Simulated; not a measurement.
# SbEr, r2SCAN: a self-consistent calculation at fixed positions

Program: an electronic-structure code (development build), plane waves with its own PAW datasets. The cell is a known structure type with other elements put in, then strained and with its atoms displaced. It was generated, and needn't be a real material.

## Input

Lengths are in Å, energies in eV and positions fractional. Keys for the starting density, mixing and convergence are left out.

```yaml
crystal:
  lattice:
    - [0.028751, 2.972267, 2.989332]
    - [3.029073, -0.011685, 3.029768]
    - [2.964684, 2.948313, 0.052704]
  atoms:
    - { symbol: Sb, position: [0.02182, 0.993969, 0.983857] }
    - { symbol: Er, position: [0.505986, 0.473997, 0.515597] }
kpoints:
  mp_grid: { grid: [5, 5, 5], shift: [0.5, 0.5, 0.0] }
magnetization:
  spin_polarized: false
scf:
  occupations: { method: fermi_dirac, width: 0.026 }
  lower_state_search: standard
hamiltonian:
  pseudopotentials: { kind: paw }
  xc: r2scan
basis:
  ecutwfc: 500
```

## Result

- Free energy: -18597.6423 eV per cell, -9298.8212 eV per atom (its zero depends on the PAW datasets)
- Energy extrapolated to zero smearing: -18597.6101 eV per cell
- Valence electrons: 37
- k-points at the start of the run: 63
- Spin: not polarised

Electrons near each atom are the smooth valence density's integral over a sphere (radii in Å: Sb 1.40, Er 1.40). The spheres may overlap, only waves up to 11 Å⁻¹ are summed, and the values aren't ionic charges.

| Atom | Electrons |
|---|---|
| Sb 1 | 13.41 |
| Er 2 | 20.04 |

Long-wave Fourier components of the smooth valence density, as its integral over the cell times exp(-iG·r), in electrons:

| h k l | d, Å | Re | Im |
|---|---|---|---|
| 0 1 0 | 3.482 | -5.58 | -2.20 |
| 1 1 1 | 3.464 | -5.77 | -0.42 |
| 1 0 0 | 3.420 | -5.84 | -0.77 |
| 0 0 1 | 3.384 | -5.73 | 2.54 |
| 1 1 0 | 2.982 | 23.2 | 0.92 |
| 0 1 1 | 2.981 | 23.2 | 2.18 |
| 1 0 1 | 2.966 | 23.1 | -2.25 |
| 1 2 1 | 2.142 | 17.1 | 2.35 |
| 1 -1 0 | 2.115 | 16.8 | -3.26 |
| 2 1 1 | 2.108 | 17.0 | -0.94 |
| 0 1 -1 | 2.098 | 16.6 | 2.40 |
| 1 1 2 | 2.090 | 16.8 | -0.12 |
| 1 0 -1 | 2.076 | 16.6 | -0.79 |
| 0 2 1 | 1.818 | -3.86 | -1.18 |

This state isn't known to be the ground state.
